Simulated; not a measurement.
# O6Sr2CuCa, PBEsol +U: a self-consistent calculation at fixed positions

Program: an electronic-structure code (development build), plane waves with its own PAW datasets. The cell is a slab in vacuum. It was generated, and needn't be a real material.

## Input

Lengths are in Å, energies in eV and positions fractional. Keys for the starting density, mixing and convergence are left out.

```yaml
crystal:
  lattice:
    - [5.939966, 0.0, 0.0]
    - [2.643455, -5.023855, 0.0]
    - [0.0, 0.0, 15.428027]
  atoms:
    - { symbol: O, position: [0.660094, 0.111534, 0.101397] }
    - { symbol: O, position: [0.889029, 0.516095, 0.274771] }
    - { symbol: Sr, position: [0.888057, 0.017152, 0.265637] }
    - { symbol: Sr, position: [0.592984, 0.67065, 0.104276] }
    - { symbol: O, position: [0.105816, 0.115797, 0.116671] }
    - { symbol: O, position: [0.079113, 0.619649, 0.104472] }
    - { symbol: O, position: [0.386472, 0.539953, 0.249633] }
    - { symbol: O, position: [0.432631, 0.043016, 0.275784] }
    - { symbol: Cu, position: [0.265873, 0.294569, 0.18142], spin: 1.0 }
    - { symbol: Ca, position: [0.955085, 0.959082, 0.039363] }
kpoints:
  mp_grid: { grid: [4, 4, 1], shift: [0.0, 0.0, 0.0] }
magnetization:
  spin_polarized: true
scf:
  occupations: { method: fermi_dirac, width: 0.0128 }
  lower_state_search: "off"
hamiltonian:
  pseudopotentials: { kind: paw }
  xc: pbesol
  hubbard:
    projectors: all-electron-ortho-atomic
    sites: [{ species: Cu, l: d, u_eff: 2.58 }]
basis:
  ecutwfc: 420
```

## Result

- Free energy: -18725.3444 eV per cell, -1872.5344 eV per atom (its zero depends on the PAW datasets)
- Energy extrapolated to zero smearing: -18725.3435 eV per cell
- Valence electrons: 85
- k-points at the start of the run: 10
- Spin: collinear
- Total spin moment of the cell: about 3.0 μB

Electrons near each atom are the smooth valence density's integral over a sphere (radii in Å: O 0.95, Sr 1.40, Cu 1.40, Ca 1.40). The spheres may overlap, only waves up to 11 Å⁻¹ are summed, and the values aren't ionic charges. The spin moments are the program's own, from other spheres that don't overlap.

| Atom | Electrons | Spin moment, μB |
|---|---|---|
| O 1 | 5.61 | 0.19 |
| O 2 | 5.25 | 1.08 |
| Sr 3 | 7.91 | -0.01 |
| Sr 4 | 7.94 | -0.01 |
| O 5 | 5.59 | 0.00 |
| O 6 | 5.53 | 0.10 |
| O 7 | 5.30 | 0.71 |
| O 8 | 5.34 | 0.62 |
| Cu 9 | 18.70 | 0.12 |
| Ca 10 | 9.72 | 0.01 |

Eigenvalues of the Hubbard occupation matrices (spin up; spin down):

- Cu 9 3d: 0.69 0.99 0.99 1.00 1.00; 0.75 0.85 0.98 0.99 0.99

Long-wave Fourier components of the smooth valence density, as its integral over the cell times exp(-iG·r), in electrons:

| h k l | d, Å | Re | Im |
|---|---|---|---|
| 0 0 1 | 15.428 | 35.9 | -64.0 |
| 0 0 2 | 7.714 | -23.2 | -38.3 |
| 1 0 0 | 5.257 | 6.68 | -9.95 |
| 0 0 3 | 5.143 | -13.5 | -0.44 |
| 0 1 0 | 5.024 | 5.33 | -12.0 |
| 1 0 1 | 4.976 | -4.93 | -4.63 |
| 1 0 -1 | 4.976 | 17.5 | -2.12 |
| 1 1 0 | 4.966 | -9.02 | 11.1 |
| 0 1 1 | 4.777 | -7.65 | -2.39 |
| 0 1 -1 | 4.777 | 18.3 | -2.76 |
| 1 1 1 | 4.727 | 7.98 | 17.9 |
| 1 1 -1 | 4.727 | -7.28 | -6.13 |
| 1 0 2 | 4.344 | -3.87 | 9.29 |
| 1 0 -2 | 4.344 | 16.9 | 14.0 |

This state isn't known to be the ground state.
